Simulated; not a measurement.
# I5B2Sr2N, revPBE: a self-consistent calculation at fixed positions

Program: an electronic-structure code (development build), plane waves with its own PAW datasets. The cell is a stack of two films. It was generated, and needn't be a real material.

## Input

Lengths are in Å, energies in eV and positions fractional. Keys for the starting density, mixing and convergence are left out.

```yaml
crystal:
  lattice:
    - [8.17416, 0.003335, -0.029123]
    - [-0.487003, -4.105805, -0.00528]
    - [-0.031358, 0.015063, 8.852807]
  atoms:
    - { symbol: I, position: [0.621285, 0.309496, 0.417869] }
    - { symbol: I, position: [0.225503, 0.833661, 0.120742] }
    - { symbol: B, position: [0.435179, 0.81914, 0.432626] }
    - { symbol: B, position: [0.425526, 0.346024, 0.149847] }
    - { symbol: I, position: [0.139081, 0.275208, 0.423046] }
    - { symbol: I, position: [0.720562, 0.832305, 0.149081] }
    - { symbol: I, position: [0.815, 0.453833, 0.837097] }
    - { symbol: Sr, position: [0.458589, 0.825924, 0.908119] }
    - { symbol: Sr, position: [0.125311, 0.138833, 0.757243] }
    - { symbol: "N", position: [0.338411, 0.729534, 0.669028] }
kpoints:
  mp_grid: { grid: [3, 5, 2], shift: [0.5, 0.5, 0.5] }
magnetization:
  spin_polarized: false
scf:
  occupations: { method: fermi_dirac }
  lower_state_search: "off"
hamiltonian:
  pseudopotentials: { kind: paw }
  xc: revpbe
basis:
  ecutwfc: 420
```

## Result

- Free energy: -45387.8102 eV per cell, -4538.7810 eV per atom (its zero depends on the PAW datasets)
- Energy extrapolated to zero smearing: -45387.6849 eV per cell
- Valence electrons: 116
- k-points at the start of the run: 15
- Spin: not polarised

Electrons near each atom are the smooth valence density's integral over a sphere (radii in Å: I 1.40, B 1.15, Sr 1.40, N 1.02). The spheres may overlap, only waves up to 11 Å⁻¹ are summed, and the values aren't ionic charges.

| Atom | Electrons |
|---|---|
| I 1 | 14.99 |
| I 2 | 15.17 |
| B 3 | 2.07 |
| B 4 | 2.13 |
| I 5 | 15.09 |
| I 6 | 15.12 |
| I 7 | 15.16 |
| Sr 8 | 8.28 |
| Sr 9 | 8.05 |
| N 10 | 4.47 |

Long-wave Fourier components of the smooth valence density, as its integral over the cell times exp(-iG·r), in electrons:

| h k l | d, Å | Re | Im |
|---|---|---|---|
| 0 0 1 | 8.853 | 5.86 | -10.7 |
| 1 0 0 | 8.117 | -5.10 | -1.58 |
| 1 0 -1 | 6.005 | 0.93 | -1.58 |
| 1 0 1 | 5.960 | -1.55 | 14.9 |
| 0 0 2 | 4.426 | -0.52 | 10.4 |
| 0 1 0 | 4.106 | -0.10 | -0.71 |
| 2 0 0 | 4.058 | -27.9 | -20.4 |
| 1 0 -2 | 3.898 | 3.88 | -6.24 |
| 1 0 2 | 3.874 | -18.9 | -4.32 |
| 1 -1 0 | 3.852 | -5.69 | -3.20 |
| 0 1 -1 | 3.729 | 3.75 | 42.4 |
| 0 1 1 | 3.720 | 13.8 | 21.5 |
| 2 0 -1 | 3.700 | 9.04 | 9.95 |
| 2 0 1 | 3.679 | -34.9 | 30.1 |

This state isn't known to be the ground state.
